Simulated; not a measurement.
# SnTl2Sb2Br6, r2SCAN: a self-consistent calculation at fixed positions

Program: an electronic-structure code (development build), plane waves with its own PAW datasets. The cell is a known structure type with other elements put in, at an estimated volume. It was generated, and needn't be a real material.

## Input

Lengths are in Å, energies in eV and positions fractional. Keys for the starting density, mixing and convergence are left out.

```yaml
crystal:
  lattice:
    - [7.42913, 0.0, 0.0]
    - [-3.714565, 6.433815, 0.0]
    - [0.0, 0.0, 7.967408]
  atoms:
    - { symbol: Sn, position: [0.0, 0.0, 0.0] }
    - { symbol: Tl, position: [0.33333, 0.66667, 0.3823] }
    - { symbol: Tl, position: [0.66667, 0.33333, 0.6177] }
    - { symbol: Sb, position: [0.33333, 0.66667, 0.9266] }
    - { symbol: Sb, position: [0.66667, 0.33333, 0.0734] }
    - { symbol: Br, position: [0.2051, 0.3346, 0.7684] }
    - { symbol: Br, position: [0.6654, 0.8705, 0.7684] }
    - { symbol: Br, position: [0.1295, 0.7949, 0.7684] }
    - { symbol: Br, position: [0.7949, 0.6654, 0.2316] }
    - { symbol: Br, position: [0.3346, 0.1295, 0.2316] }
    - { symbol: Br, position: [0.8705, 0.2051, 0.2316] }
kpoints:
  mp_grid: { grid: [3, 3, 3], shift: [0.0, 0.0, 0.5] }
magnetization:
  spin_polarized: false
scf:
  occupations: { method: fermi_dirac, width: 0.0577 }
  lower_state_search: "off"
hamiltonian:
  pseudopotentials: { kind: paw }
  xc: r2scan
basis:
  ecutwfc: 500
```

## Result

- Free energy: -58710.8665 eV per cell, -5337.3515 eV per atom (its zero depends on the PAW datasets)
- Energy extrapolated to zero smearing: -58710.8157 eV per cell
- Valence electrons: 112
- k-points at the start of the run: 8
- Spin: not polarised

Electrons near each atom are the smooth valence density's integral over a sphere (radii in Å: Sn 1.40, Tl 1.40, Sb 1.40, Br 1.40). The spheres may overlap, only waves up to 11 Å⁻¹ are summed, and the values aren't ionic charges.

| Atom | Electrons |
|---|---|
| Sn 1 | 12.10 |
| Tl 2 | 11.12 |
| Tl 3 | 11.12 |
| Sb 4 | 13.15 |
| Sb 5 | 13.15 |
| Br 6 | 6.16 |
| Br 7 | 6.16 |
| Br 8 | 6.16 |
| Br 9 | 6.16 |
| Br 10 | 6.16 |
| Br 11 | 6.16 |

Long-wave Fourier components of the smooth valence density, as its integral over the cell times exp(-iG·r), in electrons:

| h k l | d, Å | Re | Im |
|---|---|---|---|
| 0 0 1 | 7.967 | 24.1 | 0.00 |
| 0 1 0 | 6.434 | -6.64 | 0.00 |
| 1 0 0 | 6.434 | -6.64 | 0.00 |
| 1 -1 0 | 6.434 | -6.64 | 0.00 |
| 0 1 1 | 5.006 | 2.40 | 0.00 |
| 0 1 -1 | 5.006 | 14.0 | 0.00 |
| 1 0 1 | 5.006 | 14.0 | 0.00 |
| 1 0 -1 | 5.006 | 2.40 | 0.00 |
| 1 -1 1 | 5.006 | 2.40 | 0.00 |
| 1 -1 -1 | 5.006 | 14.0 | 0.00 |
| 0 0 2 | 3.984 | -0.27 | 0.00 |
| 1 1 0 | 3.715 | 38.5 | 0.00 |
| 1 -2 0 | 3.715 | 38.5 | 0.00 |
| 2 -1 0 | 3.715 | 38.5 | 0.00 |

This state isn't known to be the ground state.
